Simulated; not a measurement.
# O8Ni2H4, PBE: a self-consistent calculation at fixed positions

Program: an electronic-structure code (development build), plane waves with its own PAW datasets. The cell is a known structure type with other elements put in, then strained and with its atoms displaced. It was generated, and needn't be a real material.

## Input

Lengths are in Å, energies in eV and positions fractional. Keys for the starting density, mixing and convergence are left out.

```yaml
crystal:
  lattice:
    - [0.004135, 3.882889, 3.917376]
    - [3.91485, -0.009952, 3.931462]
    - [3.889069, 3.871195, 0.015829]
  atoms:
    - { symbol: O, position: [0.391317, 0.374989, 0.388835], spin: 0.6 }
    - { symbol: O, position: [0.39853, 0.863827, 0.873636], spin: 0.6 }
    - { symbol: O, position: [0.38468, 0.384707, 0.848903], spin: 0.6 }
    - { symbol: O, position: [0.862429, 0.407889, 0.865681], spin: 0.6 }
    - { symbol: O, position: [0.84082, 0.381298, 0.396116], spin: 0.6 }
    - { symbol: O, position: [0.873543, 0.868534, 0.856529], spin: 0.6 }
    - { symbol: O, position: [0.384386, 0.836789, 0.385576], spin: 0.6 }
    - { symbol: O, position: [0.866029, 0.867404, 0.404697], spin: 0.6 }
    - { symbol: Ni, position: [0.002911, 0.0063, 0.994117], spin: 0.08 }
    - { symbol: Ni, position: [0.247293, 0.261165, 0.253766], spin: -0.08 }
    - { symbol: H, position: [0.628259, 0.63155, 0.625885], spin: 0.6 }
    - { symbol: H, position: [0.123811, 0.63298, 0.611167], spin: 0.6 }
    - { symbol: H, position: [0.62631, 0.629029, 0.119718], spin: 0.6 }
    - { symbol: H, position: [0.625157, 0.120805, 0.619491], spin: 0.6 }
kpoints:
  mp_grid: { grid: [4, 4, 4], shift: [0.0, 0.5, 0.5] }
magnetization:
  spin_polarized: true
scf:
  occupations: { method: fermi_dirac, width: 0.0335 }
hamiltonian:
  pseudopotentials: { kind: paw }
  xc: pbe
total_charge: 1
basis:
  ecutwfc: 420
```

## Result

- Free energy: -16259.5311 eV per cell, -1161.3951 eV per atom (its zero depends on the PAW datasets)
- Energy extrapolated to zero smearing: -16259.5179 eV per cell
- Valence electrons: 87
- k-points at the start of the run: 32
- Spin: collinear
- Total spin moment of the cell: about 3.9 μB

Electrons near each atom are the smooth valence density's integral over a sphere (radii in Å: O 0.95, Ni 1.38, H 0.66). The spheres may overlap, only waves up to 11 Å⁻¹ are summed, and the values aren't ionic charges. The spin moments are the program's own, from other spheres that don't overlap.

| Atom | Electrons | Spin moment, μB |
|---|---|---|
| O 1 | 5.37 | 0.22 |
| O 2 | 5.36 | 0.29 |
| O 3 | 5.32 | 0.40 |
| O 4 | 5.35 | 0.24 |
| O 5 | 5.33 | 0.36 |
| O 6 | 5.33 | 0.41 |
| O 7 | 5.29 | 0.42 |
| O 8 | 5.34 | 0.28 |
| Ni 9 | 18.52 | 0.46 |
| Ni 10 | 18.40 | 0.48 |
| H 11 | 0.32 | -0.02 |
| H 12 | 0.32 | -0.02 |
| H 13 | 0.32 | -0.03 |
| H 14 | 0.33 | -0.02 |

Long-wave Fourier components of the smooth valence density, as its integral over the cell times exp(-iG·r), in electrons:

| h k l | d, Å | Re | Im |
|---|---|---|---|
| 0 1 0 | 4.522 | 10.8 | -12.4 |
| 1 1 1 | 4.506 | 12.9 | 11.2 |
| 1 0 0 | 4.500 | 12.0 | -12.1 |
| 0 0 1 | 4.482 | 11.1 | -10.9 |
| 1 1 0 | 3.916 | 1.03 | 0.05 |
| 0 1 1 | 3.900 | 0.08 | 1.37 |
| 1 0 1 | 3.882 | -0.23 | 0.29 |
| 1 2 1 | 2.774 | 25.9 | -3.24 |
| 1 -1 0 | 2.759 | 25.9 | 0.79 |
| 2 1 1 | 2.758 | 25.8 | -0.84 |
| 0 1 -1 | 2.756 | 25.9 | -1.15 |
| 1 0 -1 | 2.753 | 25.9 | -1.38 |
| 1 1 2 | 2.744 | 25.8 | -1.18 |
| 1 2 0 | 2.365 | 13.7 | 11.2 |

This state isn't known to be the ground state.
